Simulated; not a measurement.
# Pd4Sr2, LDA with spin-orbit coupling: a self-consistent calculation at fixed positions

Program: an electronic-structure code (development build), plane waves with its own PAW datasets. The cell matches entry 1523821 of the Crystallography Open Database, at 1.000 times its volume per atom.

## Input

Lengths are in Å, energies in eV and positions fractional. Keys for the starting density, mixing and convergence are left out.

```yaml
crystal:
  lattice:
    - [0.0, 3.89959012, 3.89959012]
    - [3.89959012, 0.0, 3.89959012]
    - [3.89959012, 3.89959012, 0.0]
  atoms:
    - { symbol: Pd, position: [0.625, 0.625, 0.625], spin: 1, spin_axis: [0.70711, 0.70711, 0.0] }
    - { symbol: Pd, position: [0.125, 0.625, 0.625], spin: 1, spin_axis: [0.70711, 0.70711, 0.0] }
    - { symbol: Pd, position: [0.625, 0.625, 0.125], spin: 1, spin_axis: [0.70711, 0.70711, 0.0] }
    - { symbol: Pd, position: [0.625, 0.125, 0.625], spin: 1, spin_axis: [0.70711, 0.70711, 0.0] }
    - { symbol: Sr, position: [0.0, 0.0, 0.0] }
    - { symbol: Sr, position: [0.25, 0.25, 0.25] }
kpoints:
  mp_grid: { grid: [4, 4, 4], shift: [0.0, 0.0, 0.0] }
magnetization:
  noncollinear: true
  spin_orbit: true
scf:
  occupations: { method: fermi_dirac }
hamiltonian:
  pseudopotentials: { kind: paw_fr }
  xc: lda
basis:
  ecutwfc: 420
```

## Result

- Free energy: -34280.0902 eV per cell, -5713.3484 eV per atom (its zero depends on the PAW datasets)
- Energy extrapolated to zero smearing: -34280.0453 eV per cell
- Valence electrons: 92
- k-points at the start of the run: 18
- Spin: spinor wavefunctions, with every site's spin moment under 0.01 μB

Electrons near each atom are the smooth valence density's integral over a sphere (radii in Å: Pd 1.40, Sr 1.40). The spheres may overlap, only waves up to 11 Å⁻¹ are summed, and the values aren't ionic charges.

| Atom | Electrons |
|---|---|
| Pd 1 | 17.33 |
| Pd 2 | 17.33 |
| Pd 3 | 17.33 |
| Pd 4 | 17.33 |
| Sr 5 | 8.14 |
| Sr 6 | 8.14 |

Long-wave Fourier components of the smooth valence density, as its integral over the cell times exp(-iG·r), in electrons:

| h k l | d, Å | Re | Im |
|---|---|---|---|
| 0 0 1 | 4.503 | -14.1 | 14.1 |
| 0 1 0 | 4.503 | -14.1 | 14.1 |
| 1 0 0 | 4.503 | -14.1 | 14.1 |
| 1 1 1 | 4.503 | -14.1 | -14.1 |
| 0 1 -1 | 2.757 | 8.20 | 0.00 |
| 1 0 -1 | 2.757 | 8.20 | 0.00 |
| 1 1 2 | 2.757 | 8.20 | 0.00 |
| 1 2 1 | 2.757 | 8.20 | 0.00 |
| 1 -1 0 | 2.757 | 8.20 | 0.00 |
| 2 1 1 | 2.757 | 8.20 | 0.00 |
| 0 1 2 | 2.352 | 16.2 | 16.2 |
| 0 2 1 | 2.352 | 16.2 | 16.2 |
| 1 0 2 | 2.352 | 16.2 | 16.2 |
| 1 1 -1 | 2.352 | 16.2 | -16.2 |

This state isn't known to be the ground state.
